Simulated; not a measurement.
# Sr4Ru4Al2, a composed functional: a self-consistent calculation at fixed positions

Program: an electronic-structure code (development build), plane waves with its own PAW datasets. The cell is a known structure type with other elements put in, at an estimated volume. It was generated, and needn't be a real material.

## Input

Lengths are in Å, energies in eV and positions fractional. Keys for the starting density, mixing and convergence are left out.

```yaml
crystal:
  lattice:
    - [-5.21509, 0.0, 3.026399]
    - [5.21509, 0.0, 3.026399]
    - [0.0, 7.80293, 3.026399]
  atoms:
    - { symbol: Sr, position: [0.30638, 0.6416, 0.09872] }
    - { symbol: Sr, position: [0.74032, 0.4051, 0.90128] }
    - { symbol: Sr, position: [0.3916, 0.55638, 0.59872] }
    - { symbol: Sr, position: [0.1551, 0.99032, 0.40128] }
    - { symbol: Ru, position: [0.74642, 0.069, 0.24458] }
    - { symbol: Ru, position: [0.31358, 0.991, 0.75542] }
    - { symbol: Ru, position: [0.819, 0.99642, 0.74458] }
    - { symbol: Ru, position: [0.741, 0.56358, 0.25542] }
    - { symbol: Al, position: [0.0, 0.0, 0.0] }
    - { symbol: Al, position: [0.75, 0.25, 0.5] }
kpoints:
  mp_grid: { grid: [4, 4, 3], shift: [0.0, 0.0, 0.5] }
magnetization:
  spin_polarized: false
scf:
  occupations: { method: cold, width: 0.0384 }
  lower_state_search: "off"
hamiltonian:
  pseudopotentials: { kind: paw }
  xc: { exchange: r2scan, correlation: pbe }
basis:
  ecutwfc: 500
```

## Result

- Free energy: -38857.7737 eV per cell, -3885.7774 eV per atom (its zero depends on the PAW datasets)
- Energy extrapolated to zero smearing: -38857.7727 eV per cell
- Valence electrons: 110
- k-points at the start of the run: 17
- Spin: not polarised

Electrons near each atom are the smooth valence density's integral over a sphere (radii in Å: Sr 1.40, Ru 1.40, Al 1.40). The spheres may overlap, only waves up to 11 Å⁻¹ are summed, and the values aren't ionic charges.

| Atom | Electrons |
|---|---|
| Sr 1 | 8.08 |
| Sr 2 | 8.08 |
| Sr 3 | 8.08 |
| Sr 4 | 8.08 |
| Ru 5 | 15.03 |
| Ru 6 | 15.03 |
| Ru 7 | 15.03 |
| Ru 8 | 15.03 |
| Al 9 | 2.25 |
| Al 10 | 2.25 |

Long-wave Fourier components of the smooth valence density, as its integral over the cell times exp(-iG·r), in electrons:

| h k l | d, Å | Re | Im |
|---|---|---|---|
| 0 1 0 | 4.963 | 18.2 | 3.35 |
| 0 1 1 | 4.963 | -3.36 | 18.2 |
| 1 0 0 | 4.963 | -3.35 | 18.2 |
| 1 0 1 | 4.963 | 18.2 | 3.36 |
| 1 -1 1 | 4.336 | -8.95 | 0.00 |
| 1 -1 -1 | 4.336 | -8.95 | 0.00 |
| 0 0 2 | 3.901 | -37.2 | 0.00 |
| 0 1 2 | 3.690 | -16.0 | 7.64 |
| 0 1 -1 | 3.690 | -7.64 | -16.0 |
| 1 0 2 | 3.690 | -7.64 | -16.0 |
| 1 0 -1 | 3.690 | -16.0 | 7.64 |
| 1 -1 2 | 3.124 | 18.3 | 0.00 |
| 1 -1 -2 | 3.124 | -18.3 | 0.00 |
| 1 -2 0 | 2.960 | -4.53 | 4.70 |

This state isn't known to be the ground state.
